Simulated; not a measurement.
# Cs2Se6B2Zn2, a composed functional: a self-consistent calculation at fixed positions

Program: an electronic-structure code (development build), plane waves with its own PAW datasets. The cell is a known structure type with other elements put in, at an estimated volume. It was generated, and needn't be a real material.

## Input

Lengths are in Å, energies in eV and positions fractional. Keys for the starting density, mixing and convergence are left out.

```yaml
crystal:
  lattice:
    - [4.031096, 0.0, 0.0]
    - [2.015548, -7.663781, 0.0]
    - [0.0, 0.0, -10.645689]
  atoms:
    - { symbol: Cs, position: [0.74084, 0.51832, 0.75] }
    - { symbol: Cs, position: [0.25916, 0.48168, 0.25] }
    - { symbol: Se, position: [0.05454, 0.89092, 0.75] }
    - { symbol: Se, position: [0.94546, 0.10908, 0.25] }
    - { symbol: B, position: [0.0, 0.0, 0.0] }
    - { symbol: B, position: [0.0, 0.0, 0.5] }
    - { symbol: Se, position: [0.38086, 0.23828, 0.94094] }
    - { symbol: Se, position: [0.61914, 0.76172, 0.44094] }
    - { symbol: Se, position: [0.61914, 0.76172, 0.05906] }
    - { symbol: Se, position: [0.38086, 0.23828, 0.55906] }
    - { symbol: Zn, position: [0.45975, 0.0805, 0.75] }
    - { symbol: Zn, position: [0.54025, 0.9195, 0.25] }
kpoints:
  mp_grid: { grid: [5, 3, 2], shift: [0.0, 0.5, 0.0] }
magnetization:
  spin_polarized: false
scf:
  occupations: { method: gaussian, width: 0.2169 }
  lower_state_search: "off"
hamiltonian:
  pseudopotentials: { kind: paw }
  xc: { exchange: rpw86, correlation: pbe }
basis:
  ecutwfc: 420
```

## Result

- Free energy: -51479.6261 eV per cell, -4289.9688 eV per atom (its zero depends on the PAW datasets)
- Energy extrapolated to zero smearing: -51479.5426 eV per cell
- Valence electrons: 144
- k-points at the start of the run: 16
- Spin: not polarised

Electrons near each atom are the smooth valence density's integral over a sphere (radii in Å: Cs 1.40, Se 1.40, B 1.15, Zn 1.40). The spheres may overlap, only waves up to 11 Å⁻¹ are summed, and the values aren't ionic charges.

| Atom | Electrons |
|---|---|
| Cs 1 | 6.69 |
| Cs 2 | 6.69 |
| Se 3 | 14.95 |
| Se 4 | 14.95 |
| B 5 | 1.92 |
| B 6 | 1.92 |
| Se 7 | 14.86 |
| Se 8 | 14.86 |
| Se 9 | 14.86 |
| Se 10 | 14.86 |
| Zn 11 | 11.44 |
| Zn 12 | 11.44 |

Long-wave Fourier components of the smooth valence density, as its integral over the cell times exp(-iG·r), in electrons:

| h k l | d, Å | Re | Im |
|---|---|---|---|
| 0 1 0 | 7.664 | 37.7 | 0.00 |
| 0 1 1 | 6.220 | 11.5 | 0.00 |
| 0 1 -1 | 6.220 | -11.5 | 0.00 |
| 0 0 2 | 5.323 | -15.3 | 0.00 |
| 0 1 2 | 4.372 | -20.9 | 0.00 |
| 0 1 -2 | 4.372 | -20.9 | 0.00 |
| 1 0 0 | 3.898 | -28.7 | 0.00 |
| 1 1 0 | 3.898 | -28.7 | 0.00 |
| 0 2 0 | 3.832 | -22.5 | 0.00 |
| 1 0 1 | 3.661 | 16.6 | 0.00 |
| 1 0 -1 | 3.661 | -16.6 | 0.00 |
| 1 1 1 | 3.661 | -16.6 | 0.00 |
| 1 1 -1 | 3.661 | 16.6 | 0.00 |
| 0 2 1 | 3.605 | -3.65 | 0.00 |

This state isn't known to be the ground state.
